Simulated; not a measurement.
# Zn2Pd4, a composed functional: a self-consistent calculation at fixed positions

Program: an electronic-structure code (development build), plane waves with its own PAW datasets. The cell is a known structure type with other elements put in, at an estimated volume. It was generated, and needn't be a real material.

## Input

Lengths are in Å, energies in eV and positions fractional. Keys for the starting density, mixing and convergence are left out.

```yaml
crystal:
  lattice:
    - [0.0, 0.0, 4.739105]
    - [3.188719, -3.188719, 2.369553]
    - [3.188719, 3.188719, -2.369553]
  atoms:
    - { symbol: Zn, position: [0.25, 0.0, 0.0] }
    - { symbol: Zn, position: [0.75, 0.0, 0.0] }
    - { symbol: Pd, position: [0.6592, 0.5, 0.8184] }
    - { symbol: Pd, position: [0.1592, 0.1816, 0.5] }
    - { symbol: Pd, position: [0.3408, 0.5, 0.1816] }
    - { symbol: Pd, position: [0.8408, 0.8184, 0.5] }
kpoints:
  mp_grid: { grid: [5, 4, 4], shift: [0.0, 0.5, 0.5] }
magnetization:
  spin_polarized: false
scf:
  occupations: { method: fermi_dirac, width: 0.0476 }
  lower_state_search: "off"
hamiltonian:
  pseudopotentials: { kind: paw }
  xc:
    exchange: { pbe: { weight: 1.0, kappa: 0.716, mu: 0.2561 } }
    correlation: lda
basis:
  ecutwfc: 420
```

## Result

- Free energy: -34931.8163 eV per cell, -5821.9694 eV per atom (its zero depends on the PAW datasets)
- Energy extrapolated to zero smearing: -34931.8028 eV per cell
- Valence electrons: 96
- k-points at the start of the run: 26
- Spin: not polarised

Electrons near each atom are the smooth valence density's integral over a sphere (radii in Å: Zn 1.40, Pd 1.40). The spheres may overlap, only waves up to 11 Å⁻¹ are summed, and the values aren't ionic charges.

| Atom | Electrons |
|---|---|
| Zn 1 | 11.55 |
| Zn 2 | 11.55 |
| Pd 3 | 17.22 |
| Pd 4 | 17.22 |
| Pd 5 | 17.22 |
| Pd 6 | 17.22 |

Long-wave Fourier components of the smooth valence density, as its integral over the cell times exp(-iG·r), in electrons:

| h k l | d, Å | Re | Im |
|---|---|---|---|
| 0 0 1 | 4.510 | 2.88 | 0.00 |
| 0 1 0 | 4.510 | 2.88 | 0.00 |
| 0 1 -1 | 3.189 | -3.04 | 0.00 |
| 0 1 1 | 3.189 | -3.03 | 0.00 |
| 1 0 1 | 2.444 | -29.5 | 0.00 |
| 1 0 -2 | 2.444 | 29.5 | 0.00 |
| 1 1 1 | 2.444 | 29.5 | 0.00 |
| 1 1 -2 | 2.444 | -29.5 | 0.00 |
| 1 2 0 | 2.444 | -29.5 | 0.00 |
| 1 2 -1 | 2.444 | 29.5 | 0.00 |
| 1 -1 0 | 2.444 | 29.5 | 0.00 |
| 1 -1 -1 | 2.444 | -29.5 | 0.00 |
| 2 1 -1 | 2.370 | 22.8 | 0.00 |
| 0 0 2 | 2.255 | 20.2 | 0.00 |

This state isn't known to be the ground state.
